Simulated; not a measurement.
# Nd2Sn2P2, PBE: a self-consistent calculation at fixed positions

Program: an electronic-structure code (development build), plane waves with its own PAW datasets. The cell is a known structure type with other elements put in, then strained and with its atoms displaced. It was generated, and needn't be a real material.

## Input

Lengths are in Å, energies in eV and positions fractional. Keys for the starting density, mixing and convergence are left out.

```yaml
crystal:
  lattice:
    - [4.236262, 0.013899, -0.062987]
    - [0.013899, 4.133082, 0.013518]
    - [-0.128742, 0.02763, 8.704083]
  atoms:
    - { symbol: Nd, position: [0.270605, 0.255701, 0.678187] }
    - { symbol: Nd, position: [0.749621, 0.746719, 0.330901] }
    - { symbol: Sn, position: [0.251808, 0.300179, 0.053345] }
    - { symbol: Sn, position: [0.745687, 0.776908, 0.948815] }
    - { symbol: P, position: [0.262162, 0.226787, 0.3363] }
    - { symbol: P, position: [0.746743, 0.747162, 0.651609] }
kpoints:
  mp_grid: { grid: [4, 4, 2], shift: [0.5, 0.0, 0.0] }
magnetization:
  spin_polarized: false
scf:
  occupations: { method: fermi_dirac }
  lower_state_search: "off"
hamiltonian:
  pseudopotentials: { kind: paw }
  xc: pbe
basis:
  ecutwfc: 420
```

## Result

- Free energy: -28223.9097 eV per cell, -4703.9850 eV per atom (its zero depends on the PAW datasets)
- Energy extrapolated to zero smearing: -28223.2769 eV per cell
- Valence electrons: 66
- k-points at the start of the run: 16
- Spin: not polarised

Electrons near each atom are the smooth valence density's integral over a sphere (radii in Å: Nd 1.40, Sn 1.40, P 1.39). The spheres may overlap, only waves up to 11 Å⁻¹ are summed, and the values aren't ionic charges.

| Atom | Electrons |
|---|---|
| Nd 1 | 11.51 |
| Nd 2 | 11.54 |
| Sn 3 | 12.30 |
| Sn 4 | 12.26 |
| P 5 | 4.59 |
| P 6 | 4.57 |

Long-wave Fourier components of the smooth valence density, as its integral over the cell times exp(-iG·r), in electrons:

| h k l | d, Å | Re | Im |
|---|---|---|---|
| 0 0 1 | 8.701 | 7.98 | -0.02 |
| 0 0 2 | 4.351 | 3.46 | 0.22 |
| 1 0 0 | 4.235 | -1.93 | 0.09 |
| 0 1 0 | 4.133 | -1.56 | 0.40 |
| 1 0 -1 | 3.853 | -3.79 | 0.27 |
| 1 0 1 | 3.764 | 4.28 | -1.47 |
| 0 1 1 | 3.743 | 3.04 | 0.73 |
| 0 1 -1 | 3.724 | -5.50 | -1.25 |
| 1 0 -2 | 3.081 | 17.9 | 0.52 |
| 0 1 2 | 3.006 | -17.7 | 3.97 |
| 1 0 2 | 2.990 | -16.8 | 1.46 |
| 0 1 -2 | 2.987 | 16.1 | -1.50 |
| 1 1 0 | 2.968 | -31.9 | 4.44 |
| 1 -1 0 | 2.948 | 31.6 | 2.87 |

This state isn't known to be the ground state.
